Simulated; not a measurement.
# B2Na2P4K4, a composed functional: a self-consistent calculation at fixed positions

Program: an electronic-structure code (development build), plane waves with its own PAW datasets. The cell is strained, with displaced atoms. It was generated, and needn't be a real material.

## Input

Lengths are in Å, energies in eV and positions fractional. Keys for the starting density, mixing and convergence are left out.

```yaml
crystal:
  lattice:
    - [0.016044, 4.965733, 0.033955]
    - [6.262908, -2.462726, -0.006584]
    - [-0.072812, 2.412274, -10.333742]
  atoms:
    - { symbol: B, position: [0.509853, 0.989722, 0.995858] }
    - { symbol: Na, position: [0.315146, 0.456229, 0.854606] }
    - { symbol: Na, position: [0.71401, 0.542641, 0.125266] }
    - { symbol: P, position: [0.438678, 0.306997, 0.374386] }
    - { symbol: P, position: [0.546375, 0.701124, 0.628377] }
    - { symbol: K, position: [0.020606, 0.849572, 0.820764] }
    - { symbol: K, position: [0.956458, 0.134377, 0.18605] }
    - { symbol: B, position: [0.512379, 0.488721, 0.487002] }
    - { symbol: P, position: [0.330794, 0.767962, 0.079828] }
    - { symbol: P, position: [0.662554, 0.22618, 0.919584] }
    - { symbol: K, position: [0.145882, 0.762638, 0.409967] }
    - { symbol: K, position: [0.853357, 0.249586, 0.581644] }
kpoints:
  mp_grid: { grid: [4, 3, 2], shift: [0.0, 0.0, 0.5] }
magnetization:
  spin_polarized: false
scf:
  occupations: { method: fermi_dirac }
  lower_state_search: "off"
hamiltonian:
  pseudopotentials: { kind: paw }
  xc: { exchange: b88, correlation: pbe }
basis:
  ecutwfc: 420
```

## Result

- Free energy: -12497.8011 eV per cell, -1041.4834 eV per atom (its zero depends on the PAW datasets)
- Energy extrapolated to zero smearing: -12497.8011 eV per cell
- Valence electrons: 80
- k-points at the start of the run: 12
- Spin: not polarised

Electrons near each atom are the smooth valence density's integral over a sphere (radii in Å: B 1.15, Na 1.40, P 1.39, K 1.40). The spheres may overlap, only waves up to 11 Å⁻¹ are summed, and the values aren't ionic charges.

| Atom | Electrons |
|---|---|
| B 1 | 3.39 |
| Na 2 | 8.28 |
| Na 3 | 8.28 |
| P 4 | 4.91 |
| P 5 | 4.49 |
| K 6 | 7.84 |
| K 7 | 7.83 |
| B 8 | 3.09 |
| P 9 | 4.90 |
| P 10 | 4.84 |
| K 11 | 7.85 |
| K 12 | 7.85 |

Long-wave Fourier components of the smooth valence density, as its integral over the cell times exp(-iG·r), in electrons:

| h k l | d, Å | Re | Im |
|---|---|---|---|
| 0 0 1 | 10.350 | 5.55 | 0.18 |
| 0 1 0 | 6.271 | -7.31 | 0.53 |
| 0 1 -1 | 5.386 | 1.78 | 2.15 |
| 0 1 1 | 5.341 | -0.72 | -0.03 |
| 0 0 2 | 5.175 | 3.85 | 0.92 |
| 1 0 0 | 4.531 | 2.19 | 1.30 |
| 1 -1 0 | 4.505 | 2.08 | -0.84 |
| 1 0 1 | 4.500 | 0.06 | -0.09 |
| 1 -1 1 | 4.488 | -1.45 | 0.34 |
| 0 1 -2 | 4.010 | 0.95 | -0.39 |
| 0 1 2 | 3.973 | -6.18 | 0.11 |
| 1 0 -1 | 3.872 | -6.93 | 2.41 |
| 1 -1 -1 | 3.848 | 10.2 | -1.67 |
| 1 -1 2 | 3.815 | -2.80 | 0.16 |

This state isn't known to be the ground state.
